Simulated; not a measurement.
# Ge3Zn3Li3, PBE: a self-consistent calculation at fixed positions

Program: an electronic-structure code (development build), plane waves with its own PAW datasets. The cell is disordered. It was generated, and needn't be a real material.

## Input

Lengths are in Å, energies in eV and positions fractional. Keys for the starting density, mixing and convergence are left out.

```yaml
crystal:
  lattice:
    - [5.729887, 0.511569, 0.586897]
    - [-0.413749, 4.727903, 1.149701]
    - [0.73431, -0.372131, 6.19741]
  atoms:
    - { symbol: Ge, position: [0.679481, 0.725622, 0.869122] }
    - { symbol: Zn, position: [0.542346, 0.383568, 0.525896] }
    - { symbol: Zn, position: [0.166264, 0.3929, 0.337599] }
    - { symbol: Li, position: [0.85772, 0.81503, 0.424868] }
    - { symbol: Zn, position: [0.815641, 0.294728, 0.142442] }
    - { symbol: Li, position: [0.366189, 0.880114, 0.366741] }
    - { symbol: Li, position: [0.179031, 0.638408, 0.908878] }
    - { symbol: Ge, position: [0.073981, 0.17062, 0.765839] }
    - { symbol: Ge, position: [0.46003, 0.191245, 0.957993] }
kpoints:
  mp_grid: { grid: [3, 4, 3], shift: [0.0, 0.5, 0.0] }
magnetization:
  spin_polarized: false
scf:
  occupations: { method: fermi_dirac }
  lower_state_search: "off"
hamiltonian:
  pseudopotentials: { kind: paw }
  xc: pbe
basis:
  ecutwfc: 420
```

## Result

- Free energy: -23456.0472 eV per cell, -2606.2275 eV per atom (its zero depends on the PAW datasets)
- Energy extrapolated to zero smearing: -23455.9913 eV per cell
- Valence electrons: 87
- k-points at the start of the run: 18
- Spin: not polarised

Electrons near each atom are the smooth valence density's integral over a sphere (radii in Å: Ge 1.40, Zn 1.40, Li 1.40). The spheres may overlap, only waves up to 11 Å⁻¹ are summed, and the values aren't ionic charges.

| Atom | Electrons |
|---|---|
| Ge 1 | 12.68 |
| Zn 2 | 11.13 |
| Zn 3 | 11.16 |
| Li 4 | 2.58 |
| Zn 5 | 11.24 |
| Li 6 | 2.61 |
| Li 7 | 2.72 |
| Ge 8 | 12.73 |
| Ge 9 | 12.84 |

Long-wave Fourier components of the smooth valence density, as the integral over the cell of the density times exp(-iG·r), in electrons:

| h k l | d, Å | Re | Im |
|---|---|---|---|
| 0 0 1 | 6.027 | 10.5 | 7.37 |
| 1 0 0 | 5.651 | -5.90 | 3.75 |
| 0 1 0 | 4.815 | -9.26 | -27.4 |
| 1 0 1 | 4.638 | -5.00 | 5.14 |
| 0 1 1 | 4.105 | 3.82 | 9.08 |
| 1 0 -1 | 3.748 | -1.26 | 12.7 |
| 1 -1 0 | 3.683 | 12.9 | 0.94 |
| 1 1 0 | 3.647 | -7.97 | -4.73 |
| 1 1 1 | 3.557 | -1.04 | -8.65 |
| 0 1 -1 | 3.493 | 14.7 | -10.7 |
| 1 -1 1 | 3.159 | -2.81 | 18.0 |
| 1 -1 -1 | 3.127 | -9.98 | -23.3 |
| 0 0 2 | 3.014 | 2.13 | 17.9 |
| 1 0 2 | 2.927 | -15.4 | 1.87 |

This state isn't known to be the ground state.
